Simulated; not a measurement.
# Ru2Sn8Mg2, a composed functional: a self-consistent calculation at fixed positions

Program: an electronic-structure code (development build), plane waves with its own PAW datasets. The cell is strained, with displaced atoms. It was generated, and needn't be a real material.

## Input

Lengths are in Å, energies in eV and positions fractional. Keys for the starting density, mixing and convergence are left out.

```yaml
crystal:
  lattice:
    - [0.023042, 6.795434, -0.025234]
    - [6.688532, 0.023042, -0.012201]
    - [3.365896, 3.430147, -5.724329]
  atoms:
    - { symbol: Ru, position: [0.269255, 0.253299, 0.486] }
    - { symbol: Ru, position: [0.73561, 0.743866, 0.512853] }
    - { symbol: Sn, position: [0.691336, 0.505903, 0.295228] }
    - { symbol: Sn, position: [0.507345, 0.027027, 0.272645] }
    - { symbol: Sn, position: [0.023986, 0.193674, 0.267856] }
    - { symbol: Sn, position: [0.213729, 0.681439, 0.295667] }
    - { symbol: Sn, position: [0.823934, 0.338349, 0.70615] }
    - { symbol: Sn, position: [0.96434, 0.789396, 0.719878] }
    - { symbol: Sn, position: [0.474958, 0.970156, 0.740776] }
    - { symbol: Sn, position: [0.302494, 0.511178, 0.708419] }
    - { symbol: Mg, position: [0.981992, 0.997497, 0.006145] }
    - { symbol: Mg, position: [0.494319, 0.47204, 0.024493] }
kpoints:
  mp_grid: { grid: [3, 3, 3], shift: [0.0, 0.5, 0.0] }
magnetization:
  spin_polarized: false
scf:
  occupations: { method: fermi_dirac, width: 0.0122 }
  lower_state_search: "off"
hamiltonian:
  pseudopotentials: { kind: paw }
  xc:
    exchange: { pbe: { weight: 1.0, kappa: 1.07, mu: 0.1405 } }
    correlation: { pbe: { weight: 1.0, beta: 0.0646 } }
basis:
  ecutwfc: 420
```

## Result

- Free energy: -63142.3903 eV per cell, -5261.8659 eV per atom (its zero depends on the PAW datasets)
- Energy extrapolated to zero smearing: -63142.3896 eV per cell
- Valence electrons: 164
- k-points at the start of the run: 14
- Spin: not polarised

Electrons near each atom are the smooth valence density's integral over a sphere (radii in Å: Ru 1.40, Sn 1.40, Mg 1.40). The spheres may overlap, only waves up to 11 Å⁻¹ are summed, and the values aren't ionic charges.

| Atom | Electrons |
|---|---|
| Ru 1 | 15.22 |
| Ru 2 | 15.21 |
| Sn 3 | 12.30 |
| Sn 4 | 12.33 |
| Sn 5 | 12.26 |
| Sn 6 | 12.35 |
| Sn 7 | 12.33 |
| Sn 8 | 12.29 |
| Sn 9 | 12.23 |
| Sn 10 | 12.31 |
| Mg 11 | 8.96 |
| Mg 12 | 9.16 |

Long-wave Fourier components of the smooth valence density, as its integral over the cell times exp(-iG·r), in electrons:

| h k l | d, Å | Re | Im |
|---|---|---|---|
| 1 0 1 | 5.857 | -2.29 | 4.27 |
| 1 0 0 | 5.820 | -3.42 | -0.81 |
| 0 1 1 | 5.779 | -2.28 | -4.25 |
| 0 1 0 | 5.761 | -5.17 | 1.10 |
| 0 0 1 | 5.705 | -28.8 | -1.73 |
| 1 1 1 | 4.783 | 18.7 | -2.60 |
| 1 -1 0 | 4.750 | 16.5 | -0.45 |
| 1 1 2 | 3.679 | -1.64 | 3.14 |
| 1 -1 1 | 3.655 | -3.06 | -2.63 |
| 1 1 0 | 3.652 | -4.16 | -0.70 |
| 1 -1 -1 | 3.646 | -3.56 | 4.24 |
| 2 0 1 | 3.398 | 7.49 | 0.33 |
| 0 2 1 | 3.344 | 4.94 | 2.92 |
| 1 0 2 | 3.329 | 3.29 | -0.48 |

This state isn't known to be the ground state.
